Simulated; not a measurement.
# Br2F6Na2Sb2, r2SCAN: a self-consistent calculation at fixed positions

Program: an electronic-structure code (development build), plane waves with its own PAW datasets. The cell is a known structure type with other elements put in, then strained and with its atoms displaced. It was generated, and needn't be a real material.

## Input

Lengths are in Å, energies in eV and positions fractional. Keys for the starting density, mixing and convergence are left out.

```yaml
crystal:
  lattice:
    - [7.126875, -0.002205, -0.057083]
    - [-0.972364, 4.095166, 0.145151]
    - [-2.865199, -2.028113, 7.478862]
  atoms:
    - { symbol: Br, position: [0.767841, 0.462385, 0.060006] }
    - { symbol: Br, position: [0.226886, 0.572914, 0.92136] }
    - { symbol: F, position: [0.427931, 0.419477, 0.319285] }
    - { symbol: F, position: [0.577868, 0.605133, 0.689048] }
    - { symbol: Na, position: [0.698667, 0.015165, 0.353716] }
    - { symbol: Na, position: [0.307455, 0.001009, 0.652277] }
    - { symbol: Sb, position: [0.175132, 0.322842, 0.213311] }
    - { symbol: Sb, position: [0.8528, 0.704526, 0.796989] }
    - { symbol: F, position: [0.118319, 0.289081, 0.412102] }
    - { symbol: F, position: [0.865383, 0.684998, 0.58144] }
    - { symbol: F, position: [0.238386, 0.775756, 0.299294] }
    - { symbol: F, position: [0.762799, 0.233611, 0.704406] }
kpoints:
  mp_grid: { grid: [3, 5, 3], shift: [0.0, 0.5, 0.5] }
magnetization:
  spin_polarized: false
scf:
  occupations: { method: fermi_dirac }
  lower_state_search: "off"
hamiltonian:
  pseudopotentials: { kind: paw }
  xc: r2scan
basis:
  ecutwfc: 500
```

## Result

- Free energy: -26424.5442 eV per cell, -2202.0454 eV per atom (its zero depends on the PAW datasets)
- Energy extrapolated to zero smearing: -26424.5442 eV per cell
- Valence electrons: 104
- k-points at the start of the run: 23
- Spin: not polarised

Electrons near each atom are the smooth valence density's integral over a sphere (radii in Å: Br 1.40, F 0.96, Na 1.40, Sb 1.40). The spheres may overlap, only waves up to 11 Å⁻¹ are summed, and the values aren't ionic charges.

| Atom | Electrons |
|---|---|
| Br 1 | 6.19 |
| Br 2 | 6.20 |
| F 3 | 7.02 |
| F 4 | 6.89 |
| Na 5 | 8.08 |
| Na 6 | 8.08 |
| Sb 7 | 14.84 |
| Sb 8 | 14.25 |
| F 9 | 6.83 |
| F 10 | 6.86 |
| F 11 | 6.86 |
| F 12 | 6.83 |

Long-wave Fourier components of the smooth valence density, as its integral over the cell times exp(-iG·r), in electrons:

| h k l | d, Å | Re | Im |
|---|---|---|---|
| 0 0 1 | 7.519 | -12.6 | 0.64 |
| 1 0 0 | 6.363 | 8.20 | -0.29 |
| 1 0 -1 | 6.229 | 31.2 | -1.06 |
| 1 0 1 | 4.117 | -20.3 | 0.82 |
| 1 0 -2 | 4.009 | 0.40 | 0.76 |
| 0 1 0 | 3.987 | -13.5 | 1.22 |
| 1 -1 0 | 3.950 | 9.12 | -0.43 |
| 0 1 -1 | 3.915 | 10.5 | 0.59 |
| 0 0 2 | 3.760 | -28.8 | 2.75 |
| 1 -1 -1 | 3.524 | -27.1 | -0.33 |
| 1 -1 1 | 3.470 | 22.0 | -1.69 |
| 2 0 -1 | 3.465 | 20.8 | -1.57 |
| 0 1 1 | 3.229 | -27.1 | 2.64 |
| 1 1 -1 | 3.214 | -8.05 | 2.05 |

This state isn't known to be the ground state.
